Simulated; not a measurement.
# V2Si2Ho, a composed functional: a self-consistent calculation at fixed positions

Program: an electronic-structure code (development build), plane waves with its own PAW datasets. The cell is a known structure type with other elements put in, at an estimated volume. It was generated, and needn't be a real material.

## Input

Lengths are in Å, energies in eV and positions fractional. Keys for the starting density, mixing and convergence are left out.

```yaml
crystal:
  lattice:
    - [0.0, 4.1773305, 0.0]
    - [4.1773305, 0.0, 0.0]
    - [2.08866474, 2.08866474, -4.79131118]
  atoms:
    - { symbol: V, position: [0.75, 0.25, 0.5] }
    - { symbol: V, position: [0.25, 0.75, 0.5] }
    - { symbol: Si, position: [0.369, 0.369, 0.262] }
    - { symbol: Si, position: [0.631, 0.631, 0.738] }
    - { symbol: Ho, position: [0.0, 0.0, 0.0] }
kpoints:
  mp_grid: { grid: [5, 5, 4], shift: [0.5, 0.5, 0.5] }
magnetization:
  spin_polarized: false
scf:
  occupations: { method: fermi_dirac }
  lower_state_search: standard
hamiltonian:
  pseudopotentials: { kind: paw }
  xc: { exchange: r2scan, correlation: pbe }
basis:
  ecutwfc: 500
```

## Result

- Free energy: -18439.5362 eV per cell, -3687.9072 eV per atom (its zero depends on the PAW datasets)
- Energy extrapolated to zero smearing: -18439.3000 eV per cell
- Valence electrons: 55
- k-points at the start of the run: 30
- Spin: not polarised

Electrons near each atom are the smooth valence density's integral over a sphere (radii in Å: V 1.40, Si 1.40, Ho 1.40). The spheres may overlap, only waves up to 11 Å⁻¹ are summed, and the values aren't ionic charges.

| Atom | Electrons |
|---|---|
| V 1 | 12.48 |
| V 2 | 12.48 |
| Si 3 | 3.88 |
| Si 4 | 3.88 |
| Ho 5 | 18.88 |

Long-wave Fourier components of the smooth valence density, as its integral over the cell times exp(-iG·r), in electrons:

| h k l | d, Å | Re | Im |
|---|---|---|---|
| 0 0 1 | 4.791 | -4.77 | 0.00 |
| 0 1 1 | 3.829 | 13.0 | 0.00 |
| 1 0 1 | 3.829 | 13.0 | 0.00 |
| 0 1 0 | 3.829 | 13.0 | 0.00 |
| 1 0 0 | 3.829 | 13.0 | 0.00 |
| 1 1 1 | 2.954 | -0.94 | 0.00 |
| 1 -1 0 | 2.954 | -0.97 | 0.00 |
| 0 1 2 | 2.537 | 12.9 | 0.00 |
| 0 1 -1 | 2.537 | 12.9 | 0.00 |
| 1 0 2 | 2.537 | 12.9 | 0.00 |
| 1 0 -1 | 2.537 | 12.9 | 0.00 |
| 1 1 0 | 2.514 | 26.0 | 0.00 |
| 1 1 2 | 2.514 | 26.0 | 0.00 |
| 1 -1 1 | 2.514 | 26.0 | 0.00 |

This state isn't known to be the ground state.
